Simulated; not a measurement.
# Pt4Eu2, PBE: a self-consistent calculation at fixed positions

Program: an electronic-structure code (development build), plane waves with its own PAW datasets. The cell is strained, with displaced atoms. It was generated, and needn't be a real material.

## Input

Lengths are in Å, energies in eV and positions fractional. Keys for the starting density, mixing and convergence are left out.

```yaml
crystal:
  lattice:
    - [0.001083, 3.912137, 3.937007]
    - [3.90016, 0.020492, 3.917598]
    - [3.907282, 3.899851, 0.013369]
  atoms:
    - { symbol: Pt, position: [0.620459, 0.605713, 0.61582] }
    - { symbol: Pt, position: [0.120254, 0.627331, 0.630261] }
    - { symbol: Pt, position: [0.634126, 0.624398, 0.141282] }
    - { symbol: Pt, position: [0.646139, 0.121583, 0.624411] }
    - { symbol: Eu, position: [0.025528, 0.995886, 0.982088] }
    - { symbol: Eu, position: [0.24226, 0.253542, 0.256643] }
kpoints:
  mp_grid: { grid: [4, 4, 4], shift: [0.0, 0.0, 0.5] }
magnetization:
  spin_polarized: false
scf:
  occupations: { method: fermi_dirac }
  lower_state_search: "off"
hamiltonian:
  pseudopotentials: { kind: paw }
  xc: pbe
basis:
  ecutwfc: 420
```

## Result

- Free energy: -67617.6693 eV per cell, -11269.6115 eV per atom (its zero depends on the PAW datasets)
- Energy extrapolated to zero smearing: -67616.8177 eV per cell
- Valence electrons: 106
- k-points at the start of the run: 32
- Spin: not polarised

Electrons near each atom are the smooth valence density's integral over a sphere (radii in Å: Pt 1.40, Eu 1.40). The spheres may overlap, only waves up to 11 Å⁻¹ are summed, and the values aren't ionic charges.

| Atom | Electrons |
|---|---|
| Pt 1 | 17.07 |
| Pt 2 | 17.01 |
| Pt 3 | 17.04 |
| Pt 4 | 17.04 |
| Eu 5 | 14.76 |
| Eu 6 | 14.78 |

Long-wave Fourier components of the smooth valence density, as its integral over the cell times exp(-iG·r), in electrons:

| h k l | d, Å | Re | Im |
|---|---|---|---|
| 1 1 1 | 4.524 | -12.2 | -2.84 |
| 1 0 0 | 4.522 | -4.92 | 7.23 |
| 0 0 1 | 4.504 | -9.37 | 7.60 |
| 0 1 0 | 4.493 | -8.52 | 6.79 |
| 1 1 0 | 3.921 | 2.43 | -1.81 |
| 0 1 1 | 3.903 | 2.59 | 2.54 |
| 1 0 1 | 3.896 | 1.55 | -0.65 |
| 2 1 1 | 2.775 | 17.3 | -8.29 |
| 1 0 -1 | 2.768 | 17.2 | -4.33 |
| 1 2 1 | 2.764 | 18.1 | -4.50 |
| 1 1 2 | 2.760 | 18.2 | -1.29 |
| 1 -1 0 | 2.754 | 17.5 | -1.44 |
| 0 1 -1 | 2.752 | 17.6 | -1.01 |
| 2 1 0 | 2.368 | 16.3 | 19.1 |

This state isn't known to be the ground state.
